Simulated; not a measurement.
# Ge4Pt4Se4, a composed functional: a self-consistent calculation at fixed positions

Program: an electronic-structure code (development build), plane waves with its own PAW datasets. The cell matches entry 2106920 of the Crystallography Open Database, at 1.024 times its volume per atom.

## Input

Lengths are in Å, energies in eV and positions fractional. Keys for the starting density, mixing and convergence are left out.

```yaml
crystal:
  lattice:
    - [6.062467, 0.0, 0.0]
    - [0.0, 6.119917, 0.0]
    - [0.0, 0.0, 6.039286]
  atoms:
    - { symbol: Ge, position: [0.3833, 0.1364, 0.6168] }
    - { symbol: Ge, position: [0.6167, 0.8636, 0.1168] }
    - { symbol: Ge, position: [0.1167, 0.1364, 0.1168] }
    - { symbol: Ge, position: [0.8833, 0.8636, 0.6168] }
    - { symbol: Pt, position: [0.0086, 0.742, 0.0] }
    - { symbol: Pt, position: [0.9914, 0.258, 0.5] }
    - { symbol: Pt, position: [0.4914, 0.742, 0.5] }
    - { symbol: Pt, position: [0.5086, 0.258, 0.0] }
    - { symbol: Se, position: [0.6198, 0.3759, 0.382] }
    - { symbol: Se, position: [0.3802, 0.6241, 0.882] }
    - { symbol: Se, position: [0.8802, 0.3759, 0.882] }
    - { symbol: Se, position: [0.1198, 0.6241, 0.382] }
kpoints:
  mp_grid: { grid: [3, 3, 3], shift: [0.5, 0.0, 0.0] }
magnetization:
  spin_polarized: false
scf:
  occupations: { method: fermi_dirac }
  lower_state_search: "off"
hamiltonian:
  pseudopotentials: { kind: paw }
  xc: { exchange: rpbe, correlation: lda }
basis:
  ecutwfc: 420
```

## Result

- Free energy: -89915.0481 eV per cell, -7492.9207 eV per atom (its zero depends on the PAW datasets)
- Energy extrapolated to zero smearing: -89915.0419 eV per cell
- Valence electrons: 192
- k-points at the start of the run: 8
- Spin: not polarised

Electrons near each atom are the smooth valence density's integral over a sphere (radii in Å: Ge 1.40, Pt 1.40, Se 1.40). The spheres may overlap, only waves up to 11 Å⁻¹ are summed, and the values aren't ionic charges.

| Atom | Electrons |
|---|---|
| Ge 1 | 12.96 |
| Ge 2 | 12.96 |
| Ge 3 | 12.96 |
| Ge 4 | 12.96 |
| Pt 5 | 17.26 |
| Pt 6 | 17.26 |
| Pt 7 | 17.26 |
| Pt 8 | 17.26 |
| Se 9 | 15.34 |
| Se 10 | 15.34 |
| Se 11 | 15.34 |
| Se 12 | 15.34 |

Long-wave Fourier components of the smooth valence density, as its integral over the cell times exp(-iG·r), in electrons:

| h k l | d, Å | Re | Im |
|---|---|---|---|
| 0 1 0 | 6.120 | -11.1 | 0.00 |
| 1 1 0 | 4.307 | 4.91 | 0.00 |
| 1 -1 0 | 4.307 | -4.91 | 0.00 |
| 1 1 1 | 3.507 | 0.72 | 13.8 |
| 1 1 -1 | 3.507 | -0.72 | 13.8 |
| 1 -1 1 | 3.507 | -0.72 | -13.8 |
| 1 -1 -1 | 3.507 | 0.72 | -13.8 |
| 0 2 0 | 3.060 | -49.3 | 0.00 |
| 2 0 0 | 3.031 | 50.7 | 0.00 |
| 0 0 2 | 3.020 | 51.7 | 5.09 |
| 1 2 0 | 2.732 | -52.3 | 0.00 |
| 1 -2 0 | 2.732 | 52.3 | 0.00 |
| 2 1 0 | 2.716 | -1.22 | 0.00 |
| 2 -1 0 | 2.716 | -1.22 | 0.00 |

This state isn't known to be the ground state.
